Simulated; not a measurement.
# Hg2NdIF4, PBE: a self-consistent calculation at fixed positions

Program: an electronic-structure code (development build), plane waves with its own PAW datasets. The cell is a known structure type with other elements put in, then strained and with its atoms displaced. It was generated, and needn't be a real material.

## Input

Lengths are in Å, energies in eV and positions fractional. Keys for the starting density, mixing and convergence are left out.

```yaml
crystal:
  lattice:
    - [4.001424, 0.066478, 0.046831]
    - [0.066478, 3.932357, 0.049209]
    - [0.113672, 0.119444, 9.719566]
  atoms:
    - { symbol: Hg, position: [0.511957, 0.508022, 0.737206] }
    - { symbol: Hg, position: [0.49894, 0.499829, 0.266284] }
    - { symbol: Nd, position: [0.995169, 0.002498, 0.003001] }
    - { symbol: I, position: [0.010017, 0.008518, 0.500402] }
    - { symbol: F, position: [0.509755, 0.004662, 0.85254] }
    - { symbol: F, position: [0.003489, 0.508195, 0.852807] }
    - { symbol: F, position: [0.496983, 0.995725, 0.145743] }
    - { symbol: F, position: [0.000321, 0.496842, 0.149956] }
kpoints:
  mp_grid: { grid: [5, 5, 2], shift: [0.5, 0.0, 0.5] }
magnetization:
  spin_polarized: false
scf:
  occupations: { method: fermi_dirac }
  lower_state_search: "off"
hamiltonian:
  pseudopotentials: { kind: paw }
  xc: pbe
basis:
  ecutwfc: 420
```

## Result

- Free energy: -45705.6101 eV per cell, -5713.2013 eV per atom (its zero depends on the PAW datasets)
- Energy extrapolated to zero smearing: -45705.2477 eV per cell
- Valence electrons: 99
- k-points at the start of the run: 25
- Spin: not polarised

Electrons near each atom are the smooth valence density's integral over a sphere (radii in Å: Hg 1.40, Nd 1.40, I 1.40, F 0.96). The spheres may overlap, only waves up to 11 Å⁻¹ are summed, and the values aren't ionic charges.

| Atom | Electrons |
|---|---|
| Hg 1 | 18.52 |
| Hg 2 | 18.52 |
| Nd 3 | 11.49 |
| I 4 | 14.99 |
| F 5 | 6.73 |
| F 6 | 6.72 |
| F 7 | 6.73 |
| F 8 | 6.73 |

Long-wave Fourier components of the smooth valence density, as its integral over the cell times exp(-iG·r), in electrons:

| h k l | d, Å | Re | Im |
|---|---|---|---|
| 0 0 1 | 9.715 | 9.47 | -0.19 |
| 0 0 2 | 4.858 | -15.8 | 0.30 |
| 1 0 0 | 3.999 | -9.05 | 0.63 |
| 0 1 0 | 3.930 | -9.04 | 0.12 |
| 1 0 1 | 3.728 | -2.48 | 0.79 |
| 0 1 1 | 3.674 | -1.62 | 0.53 |
| 1 0 -1 | 3.669 | 0.43 | 1.17 |
| 0 1 -1 | 3.613 | 0.00 | 0.57 |
| 0 0 3 | 3.239 | -17.4 | -0.46 |
| 1 0 2 | 3.123 | 42.3 | -2.13 |
| 0 1 2 | 3.092 | 42.7 | -2.27 |
| 1 0 -2 | 3.053 | 41.8 | -0.56 |
| 0 1 -2 | 3.020 | 41.8 | -0.36 |
| 1 1 0 | 2.850 | 18.3 | -1.89 |

This state isn't known to be the ground state.
